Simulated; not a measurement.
# Mg2Co4O8, PBE +U: a self-consistent calculation at fixed positions

Program: an electronic-structure code (development build), plane waves with its own PAW datasets. The cell is a known structure type with other elements put in, at an estimated volume. It was generated, and needn't be a real material.

## Input

Lengths are in Å, energies in eV and positions fractional. Keys for the starting density, mixing and convergence are left out.

```yaml
crystal:
  lattice:
    - [0.0, 5.62222056, 0.0]
    - [5.62222056, 0.0, 0.0]
    - [2.81111078, 2.81111078, -4.55707175]
  atoms:
    - { symbol: Mg, position: [0.0, 0.0, 0.0], spin: 0.0 }
    - { symbol: Mg, position: [0.75, 0.25, 0.5], spin: 0.0 }
    - { symbol: Co, position: [0.875, 0.625, 0.75], spin: 3.0 }
    - { symbol: Co, position: [0.375, 0.625, 0.25], spin: 3.0 }
    - { symbol: Co, position: [0.375, 0.625, 0.75], spin: -3.0 }
    - { symbol: Co, position: [0.375, 0.125, 0.25], spin: -3.0 }
    - { symbol: O, position: [0.624, 0.377, 0.246], spin: 0.0 }
    - { symbol: O, position: [0.127, 0.38, 0.746], spin: 0.0 }
    - { symbol: O, position: [0.13, 0.377, 0.246], spin: 0.0 }
    - { symbol: O, position: [0.127, 0.874, 0.746], spin: 0.0 }
    - { symbol: O, position: [0.126, 0.873, 0.254], spin: 0.0 }
    - { symbol: O, position: [0.623, 0.376, 0.754], spin: 0.0 }
    - { symbol: O, position: [0.62, 0.873, 0.254], spin: 0.0 }
    - { symbol: O, position: [0.623, 0.87, 0.754], spin: 0.0 }
kpoints:
  mp_grid: { grid: [4, 4, 4], shift: [0.0, 0.0, 0.0] }
magnetization:
  spin_polarized: true
scf:
  occupations: { method: gaussian, width: 0.2318 }
hamiltonian:
  pseudopotentials: { kind: paw }
  xc: pbe
  hubbard:
    projectors: all-electron-ortho-atomic
    sites: [{ species: Co, l: d, u: 3.79, j: 0.63 }]
basis:
  ecutwfc: 420
```

## Result

- Free energy: -28884.1108 eV per cell, -2063.1508 eV per atom (its zero depends on the PAW datasets)
- Energy extrapolated to zero smearing: -28884.1032 eV per cell
- Valence electrons: 136
- k-points at the start of the run: 36 (the crystal's symmetry wasn't imposed)
- Spin: collinear
- Total spin moment of the cell: about 0.0 μB

Electrons near each atom are the smooth valence density's integral over a sphere (radii in Å: Mg 1.40, Co 1.39, O 0.95). The spheres may overlap, only waves up to 11 Å⁻¹ are summed, and the values aren't ionic charges. The spin moments are the program's own, from other spheres that don't overlap.

| Atom | Electrons | Spin moment, μB |
|---|---|---|
| Mg 1 | 10.79 | 0.00 |
| Mg 2 | 10.79 | 0.00 |
| Co 3 | 16.85 | 1.89 |
| Co 4 | 16.84 | 1.88 |
| Co 5 | 16.85 | -1.89 |
| Co 6 | 16.84 | -1.88 |
| O 7 | 5.70 | 0.05 |
| O 8 | 5.70 | 0.05 |
| O 9 | 5.70 | -0.05 |
| O 10 | 5.70 | -0.06 |
| O 11 | 5.70 | 0.05 |
| O 12 | 5.70 | -0.06 |
| O 13 | 5.70 | -0.05 |
| O 14 | 5.70 | 0.05 |

Long-wave Fourier components of the smooth valence density, as its integral over the cell times exp(-iG·r), in electrons:

| h k l | d, Å | Re | Im |
|---|---|---|---|
| 0 1 1 | 4.785 | -12.8 | -12.8 |
| 1 0 1 | 4.785 | -12.8 | 12.8 |
| 0 1 0 | 4.785 | -12.8 | 12.8 |
| 1 0 0 | 4.785 | -12.8 | -12.8 |
| 1 1 2 | 2.996 | 14.2 | 0.00 |
| 1 -1 1 | 2.996 | 14.3 | 0.00 |
| 1 -1 -1 | 2.996 | 14.3 | 0.00 |
| 1 1 0 | 2.996 | 14.2 | 0.00 |
| 0 2 1 | 2.811 | 13.9 | 0.00 |
| 2 0 1 | 2.811 | 13.9 | 0.00 |
| 0 1 2 | 2.673 | 23.1 | -23.1 |
| 1 0 2 | 2.673 | 23.0 | 23.0 |
| 0 1 -1 | 2.673 | 23.1 | 23.1 |
| 1 0 -1 | 2.673 | 23.0 | -23.0 |

This state isn't known to be the ground state.
